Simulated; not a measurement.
# Se4Tl3Nb, a composed functional: a self-consistent calculation at fixed positions

Program: an electronic-structure code (development build), plane waves with its own PAW datasets. The cell is a known structure type with other elements put in, at an estimated volume. It was generated, and needn't be a real material.

## Input

Lengths are in Å, energies in eV and positions fractional. Keys for the starting density, mixing and convergence are left out.

```yaml
crystal:
  lattice:
    - [-3.921471, 3.921471, 3.921471]
    - [3.921471, -3.921471, 3.921471]
    - [3.921471, 3.921471, -3.921471]
  atoms:
    - { symbol: Se, position: [0.36, 0.36, 0.36] }
    - { symbol: Se, position: [0.64, 0.0, 0.0] }
    - { symbol: Se, position: [0.0, 0.0, 0.64] }
    - { symbol: Se, position: [0.0, 0.64, 0.0] }
    - { symbol: Tl, position: [0.0, 0.5, 0.5] }
    - { symbol: Tl, position: [0.5, 0.0, 0.5] }
    - { symbol: Tl, position: [0.5, 0.5, 0.0] }
    - { symbol: Nb, position: [0.0, 0.0, 0.0] }
kpoints:
  mp_grid: { grid: [3, 3, 3], shift: [0.5, 0.5, 0.5] }
magnetization:
  spin_polarized: false
scf:
  occupations: { method: cold, width: 0.239 }
  lower_state_search: "off"
hamiltonian:
  pseudopotentials: { kind: paw }
  xc: { exchange: { b88: 0.74, slater: 0.26 }, correlation: pbesol }
basis:
  ecutwfc: 420
```

## Result

- Free energy: -60510.2114 eV per cell, -7563.7764 eV per atom (its zero depends on the PAW datasets)
- Energy extrapolated to zero smearing: -60510.2114 eV per cell
- Valence electrons: 116
- k-points at the start of the run: 4
- Spin: not polarised

Electrons near each atom are the smooth valence density's integral over a sphere (radii in Å: Se 1.40, Tl 1.40, Nb 1.40). The spheres may overlap, only waves up to 11 Å⁻¹ are summed, and the values aren't ionic charges.

| Atom | Electrons |
|---|---|
| Se 1 | 15.00 |
| Se 2 | 15.00 |
| Se 3 | 15.00 |
| Se 4 | 15.00 |
| Tl 5 | 11.18 |
| Tl 6 | 11.18 |
| Tl 7 | 11.18 |
| Nb 8 | 11.39 |

Long-wave Fourier components of the smooth valence density, as its integral over the cell times exp(-iG·r), in electrons:

| h k l | d, Å | Re | Im |
|---|---|---|---|
| 1 0 0 | 5.546 | 10.2 | 0.00 |
| 0 0 1 | 5.546 | 10.2 | 0.00 |
| 0 1 0 | 5.546 | 10.2 | 0.00 |
| 0 1 -1 | 5.546 | 10.2 | 0.00 |
| 1 0 -1 | 5.546 | 10.2 | 0.00 |
| 1 -1 0 | 5.546 | 10.2 | 0.00 |
| 1 1 -1 | 3.921 | 2.58 | 0.00 |
| 1 -1 1 | 3.921 | 2.58 | 0.00 |
| 1 -1 -1 | 3.921 | 2.58 | 0.00 |
| 1 1 0 | 3.202 | -5.50 | 28.7 |
| 1 0 1 | 3.202 | -5.50 | 28.7 |
| 1 1 -2 | 3.202 | -5.50 | 28.7 |
| 2 0 -1 | 3.202 | -5.50 | -28.7 |
| 0 1 1 | 3.202 | -5.50 | 28.7 |

This state isn't known to be the ground state.
